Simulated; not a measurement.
# Au4Se8Na4, LDA: a self-consistent calculation at fixed positions

Program: an electronic-structure code (development build), plane waves with its own PAW datasets. The cell is disordered. It was generated, and needn't be a real material.

## Input

Lengths are in Å, energies in eV and positions fractional. Keys for the starting density, mixing and convergence are left out.

```yaml
crystal:
  lattice:
    - [7.741376, -0.391457, -1.228568]
    - [-0.285488, 8.462072, -1.715701]
    - [0.059468, 0.284888, 5.93768]
  atoms:
    - { symbol: Au, position: [0.562814, 0.984585, 0.910406] }
    - { symbol: Au, position: [0.410495, 0.60385, 0.771077] }
    - { symbol: Au, position: [0.232783, 0.811044, 0.084033] }
    - { symbol: Au, position: [0.254981, 0.860089, 0.582587] }
    - { symbol: Se, position: [0.503334, 0.048641, 0.368376] }
    - { symbol: Se, position: [0.33634, 0.183509, 0.710283] }
    - { symbol: Se, position: [0.785567, 0.209174, 0.282953] }
    - { symbol: Se, position: [0.362799, 0.405363, 0.082376] }
    - { symbol: Na, position: [0.068855, 0.52539, 0.416219] }
    - { symbol: Na, position: [0.901473, 0.579828, 0.893782] }
    - { symbol: Na, position: [0.15101, 0.158947, 0.236784] }
    - { symbol: Na, position: [0.924947, 0.944088, 0.786913] }
    - { symbol: Se, position: [0.66293, 0.297822, 0.8787] }
    - { symbol: Se, position: [0.585926, 0.75533, 0.202275] }
    - { symbol: Se, position: [0.573937, 0.40261, 0.476443] }
    - { symbol: Se, position: [0.930518, 0.843492, 0.28876] }
kpoints:
  mp_grid: { grid: [3, 2, 3], shift: [0.0, 0.5, 0.0] }
magnetization:
  spin_polarized: false
scf:
  occupations: { method: fermi_dirac }
  lower_state_search: "off"
hamiltonian:
  pseudopotentials: { kind: paw }
  xc: lda
basis:
  ecutwfc: 420
```

## Result

- Free energy: -100391.5728 eV per cell, -6274.4733 eV per atom (its zero depends on the PAW datasets)
- Energy extrapolated to zero smearing: -100391.4437 eV per cell
- Valence electrons: 240
- k-points at the start of the run: 9
- Spin: not polarised

Electrons near each atom are the smooth valence density's integral over a sphere (radii in Å: Au 1.40, Se 1.40, Na 1.40). The spheres may overlap, only waves up to 11 Å⁻¹ are summed, and the values aren't ionic charges.

| Atom | Electrons |
|---|---|
| Au 1 | 17.71 |
| Au 2 | 17.71 |
| Au 3 | 17.71 |
| Au 4 | 17.72 |
| Se 5 | 14.83 |
| Se 6 | 14.90 |
| Se 7 | 14.85 |
| Se 8 | 14.85 |
| Na 9 | 8.20 |
| Na 10 | 8.21 |
| Na 11 | 8.29 |
| Na 12 | 8.23 |
| Se 13 | 14.86 |
| Se 14 | 14.78 |
| Se 15 | 14.86 |
| Se 16 | 14.87 |

Long-wave Fourier components of the smooth valence density, as the integral over the cell of the density times exp(-iG·r), in electrons:

| h k l | d, Å | Re | Im |
|---|---|---|---|
| 0 1 0 | 8.515 | 22.3 | 7.12 |
| 1 0 0 | 7.739 | -52.5 | -15.2 |
| 1 -1 0 | 5.952 | -19.8 | -21.9 |
| 0 0 1 | 5.802 | 11.2 | -11.5 |
| 1 1 0 | 5.525 | 27.2 | 18.3 |
| 0 1 -1 | 5.201 | -7.65 | 18.7 |
| 1 0 -1 | 5.042 | -23.8 | 23.8 |
| 1 1 -1 | 4.523 | -3.92 | 0.62 |
| 0 1 1 | 4.471 | 1.38 | -2.21 |
| 1 0 1 | 4.325 | 6.93 | -13.2 |
| 0 2 0 | 4.258 | -10.2 | 23.7 |
| 1 -1 -1 | 4.174 | -11.3 | 20.5 |
| 1 -1 1 | 4.136 | 13.6 | 16.5 |
| 2 0 0 | 3.869 | 5.98 | 6.59 |

This state isn't known to be the ground state.
